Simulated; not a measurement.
# GeV2F6, r2SCAN +U: a self-consistent calculation at fixed positions

Program: an electronic-structure code (development build), plane waves with its own PAW datasets. The cell is a slab in vacuum. It was generated, and needn't be a real material.

## Input

Lengths are in Å, energies in eV and positions fractional. Keys for the starting density, mixing and convergence are left out.

```yaml
crystal:
  lattice:
    - [5.275543, 0.0, 0.0]
    - [0.069623, 7.486866, 0.0]
    - [0.0, 0.0, 18.60524015]
  atoms:
    - { symbol: Ge, position: [0.897584, 0.90239, 0.45755521], spin: 0.0 }
    - { symbol: V, position: [0.396663, 0.152281, 0.45686054], spin: 2.0 }
    - { symbol: V, position: [0.399863, 0.644134, 0.4580557], spin: 2.0 }
    - { symbol: F, position: [0.59805, 0.399227, 0.54313946], spin: 0.0 }
    - { symbol: F, position: [0.896932, 0.103067, 0.45730827], spin: 0.0 }
    - { symbol: F, position: [0.698393, 0.900956, 0.51252174], spin: 0.0 }
    - { symbol: F, position: [0.892426, 0.698325, 0.45891965], spin: 0.0 }
    - { symbol: F, position: [0.101255, 0.901158, 0.51368979], spin: 0.0 }
    - { symbol: F, position: [0.192508, 0.400638, 0.54231582], spin: 0.0 }
kpoints:
  mp_grid: { grid: [4, 3, 1], shift: [0.0, 0.0, 0.0] }
magnetization:
  spin_polarized: true
scf:
  occupations: { method: gaussian, width: 0.0411 }
hamiltonian:
  pseudopotentials: { kind: paw }
  xc: r2scan
  hubbard:
    projectors: all-electron-ortho-atomic
    sites: [{ species: V, l: d, u_eff: 4.05 }]
efield:
  axis: 3
  dipole_correction: true
basis:
  ecutwfc: 500
```

## Result

- Free energy: -14979.5172 eV per cell, -1664.3908 eV per atom (its zero depends on the PAW datasets)
- Energy extrapolated to zero smearing: -14979.5140 eV per cell
- Valence electrons: 82
- k-points at the start of the run: 7
- Spin: collinear
- Total spin moment of the cell: about 7.0 μB

Electrons near each atom are the smooth valence density's integral over a sphere (radii in Å: Ge 1.40, V 1.40, F 0.96). The spheres may overlap, only waves up to 11 Å⁻¹ are summed, and the values aren't ionic charges. The spin moments are the program's own, from other spheres that don't overlap.

| Atom | Electrons | Spin moment, μB |
|---|---|---|
| Ge 1 | 20.46 | -0.03 |
| V 2 | 11.25 | 2.80 |
| V 3 | 11.24 | 2.78 |
| F 4 | 6.56 | 0.28 |
| F 5 | 7.03 | -0.05 |
| F 6 | 7.12 | 0.01 |
| F 7 | 7.00 | -0.06 |
| F 8 | 7.07 | 0.01 |
| F 9 | 6.56 | 0.28 |

Long-wave Fourier components of the smooth valence density, as its integral over the cell times exp(-iG·r), in electrons:

| h k l | d, Å | Re | Im |
|---|---|---|---|
| 0 0 1 | 18.605 | -78.6 | -8.97 |
| 0 0 2 | 9.303 | 69.2 | 16.4 |
| 0 1 0 | 7.487 | 13.0 | 9.07 |
| 0 1 1 | 6.946 | -8.84 | -14.6 |
| 0 1 -1 | 6.946 | -16.6 | -3.24 |
| 0 0 3 | 6.202 | -55.4 | -21.3 |
| 0 1 2 | 5.832 | 4.73 | 19.1 |
| 0 1 -2 | 5.832 | 19.2 | -1.99 |
| 1 0 0 | 5.275 | 2.87 | 2.41 |
| 1 0 1 | 5.075 | -1.88 | -3.62 |
| 1 0 -1 | 5.075 | -3.95 | -1.24 |
| 0 1 3 | 4.776 | -1.26 | -22.0 |
| 0 1 -3 | 4.776 | -20.6 | 5.94 |
| 0 0 4 | 4.651 | 39.5 | 23.6 |

This state isn't known to be the ground state.
